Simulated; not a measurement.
# Li3LaBi2, a composed functional: a self-consistent calculation at fixed positions

Program: an electronic-structure code (development build), plane waves with its own PAW datasets. The cell matches entry 2020120 of the Crystallography Open Database, at 0.987 times its volume per atom.

## Input

Lengths are in Å, energies in eV and positions fractional. Keys for the starting density, mixing and convergence are left out.

```yaml
crystal:
  lattice:
    - [4.680019, 0.0, 0.0]
    - [-2.34001, 4.05302, 0.0]
    - [0.0, 0.0, 7.509435]
  atoms:
    - { symbol: Li, position: [0.3333, 0.6667, 0.646] }
    - { symbol: Li, position: [0.6667, 0.3333, 0.354] }
    - { symbol: Li, position: [0.0, 0.0, 0.5] }
    - { symbol: La, position: [0.0, 0.0, 0.0] }
    - { symbol: Bi, position: [0.3333, 0.6667, 0.25575] }
    - { symbol: Bi, position: [0.6667, 0.3333, 0.74425] }
kpoints:
  mp_grid: { grid: [3, 3, 1], shift: [0, 0, 0] }
magnetization:
  spin_polarized: false
scf:
  occupations: { method: fermi_dirac }
hamiltonian:
  pseudopotentials: { kind: paw }
  xc:
    exchange: hjs_pbesol
    correlation: pbesol
    exx: { coeff: 0.158, omega: 0.177 }
basis:
  ecutwfc: 420
```

## Result

The hybrid ran on the mesh above. Its free energy and density were then corrected to a 5×5×3 mesh, by adding the change that a PBEsol run showed between the two meshes.

- Free energy: -31333.0337 eV per cell, -5222.1723 eV per atom (its zero depends on the PAW datasets)
- Valence electrons: 50
- k-points at the start of the run: 4
- Spin: not polarised

Electrons near each atom are the smooth valence density's integral over a sphere (radii in Å: Li 1.40, La 1.40, Bi 1.40). The spheres may overlap, only waves up to 11 Å⁻¹ are summed, and the values aren't ionic charges.

| Atom | Electrons |
|---|---|
| Li 1 | 2.75 |
| Li 2 | 2.75 |
| Li 3 | 2.50 |
| La 4 | 8.12 |
| Bi 5 | 13.06 |
| Bi 6 | 13.06 |

Long-wave Fourier components of the smooth valence density, as its integral over the cell times exp(-iG·r), in electrons:

| h k l | d, Å | Re | Im |
|---|---|---|---|
| 0 0 1 | 7.509 | 2.16 | 0.00 |
| 1 0 0 | 4.053 | -4.52 | 0.00 |
| 0 1 0 | 4.053 | -4.52 | 0.00 |
| 1 -1 0 | 4.053 | -4.53 | 0.00 |
| 0 0 2 | 3.755 | -13.2 | 0.00 |
| 1 0 1 | 3.567 | -8.82 | 0.00 |
| 1 0 -1 | 3.567 | 18.2 | 0.00 |
| 0 1 1 | 3.567 | 18.2 | 0.00 |
| 0 1 -1 | 3.567 | -8.82 | 0.00 |
| 1 -1 1 | 3.567 | 18.2 | 0.00 |
| 1 -1 -1 | 3.567 | -8.82 | 0.00 |
| 0 1 2 | 2.754 | 14.8 | 0.00 |
| 0 1 -2 | 2.754 | 10.6 | 0.00 |
| 1 0 2 | 2.754 | 10.6 | 0.00 |

This state isn't known to be the ground state.
